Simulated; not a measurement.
# Pr4Sb2Zn10, r2SCAN: a self-consistent calculation at fixed positions

Program: an electronic-structure code (development build), plane waves with its own PAW datasets. The cell is a known structure type with other elements put in, at an estimated volume. It was generated, and needn't be a real material.

## Input

Lengths are in Å, energies in eV and positions fractional. Keys for the starting density, mixing and convergence are left out.

```yaml
crystal:
  lattice:
    - [4.510731, 0.0, 0.0]
    - [2.255366, -8.406666, 0.0]
    - [0.0, 0.0, -9.223664]
  atoms:
    - { symbol: Pr, position: [0.79623, 0.40754, 0.75] }
    - { symbol: Pr, position: [0.20377, 0.59246, 0.25] }
    - { symbol: Pr, position: [0.0, 0.0, 0.0] }
    - { symbol: Pr, position: [0.0, 0.0, 0.5] }
    - { symbol: Sb, position: [0.44645, 0.1071, 0.75] }
    - { symbol: Sb, position: [0.55355, 0.8929, 0.25] }
    - { symbol: Zn, position: [0.18524, 0.62952, 0.89111] }
    - { symbol: Zn, position: [0.81476, 0.37048, 0.39111] }
    - { symbol: Zn, position: [0.81476, 0.37048, 0.10889] }
    - { symbol: Zn, position: [0.18524, 0.62952, 0.60889] }
    - { symbol: Zn, position: [0.34238, 0.31524, 0.98427] }
    - { symbol: Zn, position: [0.65762, 0.68476, 0.48427] }
    - { symbol: Zn, position: [0.65762, 0.68476, 0.01573] }
    - { symbol: Zn, position: [0.34238, 0.31524, 0.51573] }
    - { symbol: Zn, position: [0.60771, 0.78458, 0.75] }
    - { symbol: Zn, position: [0.39229, 0.21542, 0.25] }
kpoints:
  mp_grid: { grid: [4, 2, 2], shift: [0.0, 0.0, 0.0] }
magnetization:
  spin_polarized: false
scf:
  occupations: { method: fermi_dirac }
  lower_state_search: standard
hamiltonian:
  pseudopotentials: { kind: paw }
  xc: r2scan
basis:
  ecutwfc: 500
```

## Result

- Free energy: -74052.8396 eV per cell, -4628.3025 eV per atom (its zero depends on the PAW datasets)
- Energy extrapolated to zero smearing: -74052.1298 eV per cell
- Valence electrons: 202
- k-points at the start of the run: 12
- Spin: not polarised

Electrons near each atom are the smooth valence density's integral over a sphere (radii in Å: Pr 1.40, Sb 1.40, Zn 1.40). The spheres may overlap, only waves up to 11 Å⁻¹ are summed, and the values aren't ionic charges.

| Atom | Electrons |
|---|---|
| Pr 1 | 10.37 |
| Pr 2 | 10.37 |
| Pr 3 | 10.30 |
| Pr 4 | 10.30 |
| Sb 5 | 13.23 |
| Sb 6 | 13.23 |
| Zn 7 | 11.32 |
| Zn 8 | 11.32 |
| Zn 9 | 11.32 |
| Zn 10 | 11.32 |
| Zn 11 | 11.35 |
| Zn 12 | 11.35 |
| Zn 13 | 11.35 |
| Zn 14 | 11.35 |
| Zn 15 | 11.21 |
| Zn 16 | 11.21 |

Long-wave Fourier components of the smooth valence density, as its integral over the cell times exp(-iG·r), in electrons:

| h k l | d, Å | Re | Im |
|---|---|---|---|
| 0 1 0 | 8.407 | -19.2 | 0.00 |
| 0 1 1 | 6.213 | -9.80 | 0.00 |
| 0 1 -1 | 6.213 | 9.80 | 0.00 |
| 0 0 2 | 4.612 | 4.38 | 0.00 |
| 1 0 0 | 4.357 | -21.7 | 0.00 |
| 1 1 0 | 4.357 | -21.7 | 0.00 |
| 0 2 0 | 4.203 | -19.5 | 0.00 |
| 0 1 2 | 4.043 | -13.2 | 0.00 |
| 0 1 -2 | 4.043 | -13.2 | 0.00 |
| 1 0 1 | 3.939 | 6.06 | 0.00 |
| 1 0 -1 | 3.939 | -6.06 | 0.00 |
| 1 1 1 | 3.939 | -6.07 | 0.00 |
| 1 1 -1 | 3.939 | 6.07 | 0.00 |
| 0 2 1 | 3.825 | 20.4 | 0.00 |

This state isn't known to be the ground state.
